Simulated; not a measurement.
# TaC, PBEsol: a self-consistent calculation at fixed positions

Program: an electronic-structure code (development build), plane waves with its own PAW datasets. The cell matches entry 9008731 of the Crystallography Open Database, at 1.002 times its volume per atom.

## Input

Lengths are in Å, energies in eV and positions fractional. Keys for the starting density, mixing and convergence are left out.

```yaml
crystal:
  lattice:
    - [0.0, 2.22846944, 2.22846944]
    - [2.22846944, 0.0, 2.22846944]
    - [2.22846944, 2.22846944, 0.0]
  atoms:
    - { symbol: Ta, position: [0.0, 0.0, 0.0] }
    - { symbol: C, position: [0.5, 0.5, 0.5] }
kpoints:
  mp_grid: { grid: [7, 7, 7], shift: [0.0, 0.0, 0.0] }
magnetization:
  spin_polarized: false
scf:
  occupations: { method: fermi_dirac }
  lower_state_search: "off"
hamiltonian:
  pseudopotentials: { kind: paw }
  xc: pbesol
basis:
  ecutwfc: 420
```

## Result

- Free energy: -10054.5531 eV per cell, -5027.2766 eV per atom (its zero depends on the PAW datasets)
- Energy extrapolated to zero smearing: -10054.5448 eV per cell
- Valence electrons: 17
- k-points at the start of the run: 20
- Spin: not polarised

Electrons near each atom are the smooth valence density's integral over a sphere (radii in Å: Ta 1.40, C 1.06). The spheres may overlap, only waves up to 11 Å⁻¹ are summed, and the values aren't ionic charges.

| Atom | Electrons |
|---|---|
| Ta 1 | 11.61 |
| C 2 | 4.06 |

Long-wave Fourier components of the smooth valence density, as its integral over the cell times exp(-iG·r), in electrons:

| h k l | d, Å | Re | Im |
|---|---|---|---|
| 0 0 1 | 2.573 | 3.36 | 0.00 |
| 0 1 0 | 2.573 | 3.36 | 0.00 |
| 1 0 0 | 2.573 | 3.36 | 0.00 |
| 1 1 1 | 2.573 | 3.36 | 0.00 |
| 0 1 1 | 2.228 | 5.80 | 0.00 |
| 1 0 1 | 2.228 | 5.80 | 0.00 |
| 1 1 0 | 2.228 | 5.80 | 0.00 |
| 0 1 -1 | 1.576 | 2.41 | 0.00 |
| 1 0 -1 | 1.576 | 2.41 | 0.00 |
| 1 1 2 | 1.576 | 2.41 | 0.00 |
| 1 2 1 | 1.576 | 2.41 | 0.00 |
| 1 -1 0 | 1.576 | 2.41 | 0.00 |
| 2 1 1 | 1.576 | 2.41 | 0.00 |
| 0 1 2 | 1.344 | 0.75 | 0.00 |

This state isn't known to be the ground state.
